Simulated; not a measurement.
# SrFeO2, a composed functional: a self-consistent calculation at fixed positions

Program: an electronic-structure code (development build), plane waves with its own PAW datasets. The cell is strained, with displaced atoms. It was generated, and needn't be a real material.

## Input

Lengths are in Å, energies in eV and positions fractional. Keys for the starting density, mixing and convergence are left out.

```yaml
crystal:
  lattice:
    - [3.974379, 0.001911, 0.006983]
    - [0.001911, 3.999598, -0.008693]
    - [0.00608, -0.007568, 3.486278]
  atoms:
    - { symbol: Sr, position: [0.4936, 0.546177, 0.505736] }
    - { symbol: Fe, position: [0.970874, 0.991428, 0.039255] }
    - { symbol: O, position: [0.474473, 0.993593, 0.980457] }
    - { symbol: O, position: [0.989712, 0.452532, 0.982921] }
kpoints:
  mp_grid: { grid: [5, 5, 5], shift: [0.5, 0.0, 0.0] }
magnetization:
  spin_polarized: false
scf:
  occupations: { method: fermi_dirac, width: 0.0577 }
  lower_state_search: "off"
hamiltonian:
  pseudopotentials: { kind: paw }
  xc: { exchange: { pbe: 0.48, slater: 0.52 }, correlation: pbe }
basis:
  ecutwfc: 420
```

## Result

- Free energy: -9019.8079 eV per cell, -2254.9520 eV per atom (its zero depends on the PAW datasets)
- Energy extrapolated to zero smearing: -9019.7645 eV per cell
- Valence electrons: 38
- k-points at the start of the run: 63
- Spin: not polarised

Electrons near each atom are the smooth valence density's integral over a sphere (radii in Å: Sr 1.40, Fe 1.40, O 0.95). The spheres may overlap, only waves up to 11 Å⁻¹ are summed, and the values aren't ionic charges.

| Atom | Electrons |
|---|---|
| Sr 1 | 8.14 |
| Fe 2 | 15.96 |
| O 3 | 5.60 |
| O 4 | 5.59 |

Long-wave Fourier components of the smooth valence density, as its integral over the cell times exp(-iG·r), in electrons:

| h k l | d, Å | Re | Im |
|---|---|---|---|
| 0 1 0 | 4.000 | 7.24 | 1.18 |
| 1 0 0 | 3.974 | 6.60 | 1.62 |
| 0 0 1 | 3.486 | 16.0 | -1.66 |
| 1 1 0 | 2.821 | 6.68 | -0.86 |
| 1 -1 0 | 2.818 | 6.58 | 3.31 |
| 0 1 -1 | 2.634 | 13.8 | 1.01 |
| 1 0 1 | 2.625 | 14.3 | -1.09 |
| 0 1 1 | 2.622 | 14.1 | -4.18 |
| 1 0 -1 | 2.616 | 13.2 | 4.30 |
| 1 -1 1 | 2.197 | -0.26 | -2.27 |
| 1 1 -1 | 2.193 | -1.29 | 3.73 |
| 1 1 1 | 2.192 | 0.23 | -1.89 |
| 1 -1 -1 | 2.186 | -0.67 | 3.48 |
| 0 2 0 | 2.000 | 15.7 | 1.60 |

This state isn't known to be the ground state.
